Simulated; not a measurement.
# FeCIr, BLYP: a self-consistent calculation at fixed positions

Program: an electronic-structure code (development build), plane waves with its own PAW datasets. The cell is a known structure type with other elements put in, then strained and with its atoms displaced. It was generated, and needn't be a real material.

## Input

Lengths are in Å, energies in eV and positions fractional. Keys for the starting density, mixing and convergence are left out.

```yaml
crystal:
  lattice:
    - [-0.001104, 2.614142, 2.613691]
    - [2.613916, -0.000703, 2.613291]
    - [2.61426, 2.614085, -0.001047]
  atoms:
    - { symbol: Fe, position: [0.98658, 0.001339, 0.005004] }
    - { symbol: C, position: [0.277978, 0.207677, 0.25793] }
    - { symbol: Ir, position: [0.497737, 0.486242, 0.505528] }
kpoints:
  mp_grid: { grid: [6, 6, 6], shift: [0.0, 0.0, 0.0] }
magnetization:
  spin_polarized: false
scf:
  occupations: { method: gaussian, width: 0.1438 }
  lower_state_search: "off"
hamiltonian:
  pseudopotentials: { kind: paw }
  xc: blyp
basis:
  ecutwfc: 420
```

## Result

- Free energy: -16698.2064 eV per cell, -5566.0688 eV per atom (its zero depends on the PAW datasets)
- Energy extrapolated to zero smearing: -16698.1783 eV per cell
- Valence electrons: 37
- k-points at the start of the run: 112
- Spin: not polarised

Electrons near each atom are the smooth valence density's integral over a sphere (radii in Å: Fe 1.40, C 1.06, Ir 1.40). The spheres may overlap, only waves up to 11 Å⁻¹ are summed, and the values aren't ionic charges.

| Atom | Electrons |
|---|---|
| Fe 1 | 16.03 |
| C 2 | 3.71 |
| Ir 3 | 16.08 |

Long-wave Fourier components of the smooth valence density, as its integral over the cell times exp(-iG·r), in electrons:

| h k l | d, Å | Re | Im |
|---|---|---|---|
| 1 0 0 | 3.019 | 1.08 | -1.43 |
| 0 0 1 | 3.019 | 1.40 | -2.32 |
| 0 1 0 | 3.019 | 2.14 | -3.19 |
| 1 1 1 | 3.018 | 1.43 | 2.15 |
| 0 1 1 | 2.615 | 17.2 | -0.42 |
| 1 0 1 | 2.615 | 17.2 | 0.84 |
| 1 1 0 | 2.614 | 17.1 | 1.48 |
| 1 0 -1 | 1.849 | 13.5 | 1.01 |
| 1 -1 0 | 1.849 | 13.4 | -0.04 |
| 0 1 -1 | 1.849 | 13.5 | 1.06 |
| 1 1 2 | 1.849 | 13.6 | 0.24 |
| 2 1 1 | 1.848 | 13.4 | 1.25 |
| 1 2 1 | 1.848 | 13.5 | 1.31 |
| 1 -1 -1 | 1.577 | 3.22 | 1.34 |

This state isn't known to be the ground state.
